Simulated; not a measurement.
# Os4Hf4, r2SCAN: a self-consistent calculation at fixed positions

Program: an electronic-structure code (development build), plane waves with its own PAW datasets. The cell is strained, with displaced atoms. It was generated, and needn't be a real material.

## Input

Lengths are in Å, energies in eV and positions fractional. Keys for the starting density, mixing and convergence are left out.

```yaml
crystal:
  lattice:
    - [3.30933, 0.05652, -3.243938]
    - [0.091837, 6.681893, -0.021204]
    - [3.241573, 0.035316, 3.176181]
  atoms:
    - { symbol: Os, position: [0.987982, 0.259741, 0.475109] }
    - { symbol: Os, position: [0.987577, 0.744918, 0.513038] }
    - { symbol: Os, position: [0.512649, 0.259928, 0.999371] }
    - { symbol: Os, position: [0.446436, 0.757199, 0.946493] }
    - { symbol: Hf, position: [0.982332, 0.014904, 0.002441] }
    - { symbol: Hf, position: [0.005448, 0.534721, 0.999257] }
    - { symbol: Hf, position: [0.462168, 0.000983, 0.484903] }
    - { symbol: Hf, position: [0.491184, 0.553975, 0.477082] }
kpoints:
  mp_grid: { grid: [4, 3, 4], shift: [0.5, 0.0, 0.0] }
magnetization:
  spin_polarized: false
scf:
  occupations: { method: fermi_dirac }
  lower_state_search: "off"
hamiltonian:
  pseudopotentials: { kind: paw }
  xc: r2scan
basis:
  ecutwfc: 500
```

## Result

- Free energy: -108526.4278 eV per cell, -13565.8035 eV per atom (its zero depends on the PAW datasets)
- Energy extrapolated to zero smearing: -108526.3849 eV per cell
- Valence electrons: 168
- k-points at the start of the run: 24
- Spin: not polarised

Electrons near each atom are the smooth valence density's integral over a sphere (radii in Å: Os 1.40, Hf 1.40). The spheres may overlap, only waves up to 11 Å⁻¹ are summed, and the values aren't ionic charges.

| Atom | Electrons |
|---|---|
| Os 1 | 14.80 |
| Os 2 | 15.13 |
| Os 3 | 14.79 |
| Os 4 | 15.19 |
| Hf 5 | 24.15 |
| Hf 6 | 24.26 |
| Hf 7 | 24.16 |
| Hf 8 | 24.30 |

Long-wave Fourier components of the smooth valence density, as its integral over the cell times exp(-iG·r), in electrons:

| h k l | d, Å | Re | Im |
|---|---|---|---|
| 0 1 0 | 6.680 | 0.22 | 10.6 |
| 1 0 0 | 4.632 | 1.16 | -5.87 |
| 0 0 1 | 4.537 | -0.18 | -2.08 |
| 1 1 0 | 3.850 | 4.16 | -4.56 |
| 0 1 1 | 3.779 | -5.47 | -4.06 |
| 1 -1 0 | 3.764 | -6.40 | 2.35 |
| 0 1 -1 | 3.727 | 5.34 | -5.33 |
| 0 2 0 | 3.340 | 27.9 | -20.6 |
| 1 0 1 | 3.274 | 34.8 | 3.13 |
| 1 0 -1 | 3.209 | 33.4 | 2.63 |
| 1 1 1 | 2.973 | 5.11 | 13.7 |
| 1 -1 1 | 2.908 | -1.75 | -4.83 |
| 1 1 -1 | 2.900 | 5.73 | 14.2 |
| 1 -1 -1 | 2.886 | -1.75 | -0.98 |

This state isn't known to be the ground state.
